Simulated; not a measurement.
# SCr, r2SCAN: a self-consistent calculation at fixed positions

Program: an electronic-structure code (development build), plane waves with its own PAW datasets. The system is an isolated atom, molecule or cluster in a periodic box.

## Input

Lengths are in Å, energies in eV and positions fractional. Keys for the starting density, mixing and convergence are left out.

```yaml
crystal:
  lattice:
    - [10.159735, 0.0, 0.0]
    - [0.0, 10.435459, 0.0]
    - [0.0, 0.0, 11.967733]
  atoms:
    - { symbol: S, position: [0.611641, 0.048155, 0.680463] }
    - { symbol: Cr, position: [0.794664, 0.046029, 0.569692] }
kpoints:
  mp_grid: { grid: [1, 1, 1], shift: [0.0, 0.0, 0.0] }
magnetization:
  spin_polarized: false
scf:
  occupations: { method: fermi_dirac }
  lower_state_search: "off"
hamiltonian:
  pseudopotentials: { kind: paw }
  xc: r2scan
basis:
  ecutwfc: 500
```

## Result

- Free energy: -4281.3375 eV per cell, -2140.6688 eV per atom (its zero depends on the PAW datasets)
- Energy extrapolated to zero smearing: -4281.1657 eV per cell
- Valence electrons: 20
- k-points at the start of the run: 1
- Spin: not polarised

Electrons near each atom are the smooth valence density's integral over a sphere (radii in Å: S 1.32, Cr 1.40). The spheres may overlap, only waves up to 11 Å⁻¹ are summed, and the values aren't ionic charges.

| Atom | Electrons |
|---|---|
| S 1 | 5.05 |
| Cr 2 | 12.76 |

Long-wave Fourier components of the smooth valence density, as its integral over the cell times exp(-iG·r), in electrons:

| h k l | d, Å | Re | Im |
|---|---|---|---|
| 0 0 1 | 11.968 | -14.5 | 11.1 |
| 0 1 0 | 10.435 | 18.1 | -5.48 |
| 1 0 0 | 10.160 | -1.01 | 16.5 |
| 0 1 1 | 7.865 | -10.2 | 14.0 |
| 0 1 -1 | 7.865 | -16.3 | -6.05 |
| 1 0 1 | 7.745 | -9.74 | -14.9 |
| 1 0 -1 | 7.745 | 7.37 | -10.4 |
| 1 1 0 | 7.279 | 3.78 | 15.3 |
| 1 -1 0 | 7.279 | -5.27 | 14.7 |
| 1 1 1 | 6.219 | -13.0 | -10.9 |
| 1 1 -1 | 6.219 | 3.73 | -11.7 |
| 1 -1 1 | 6.219 | -4.84 | -16.2 |
| 1 -1 -1 | 6.219 | 9.41 | -7.62 |
| 0 0 2 | 5.984 | 4.47 | -13.3 |

A later search on this cell and these settings reached a state 138 meV per atom lower, so the state above isn't the ground state.
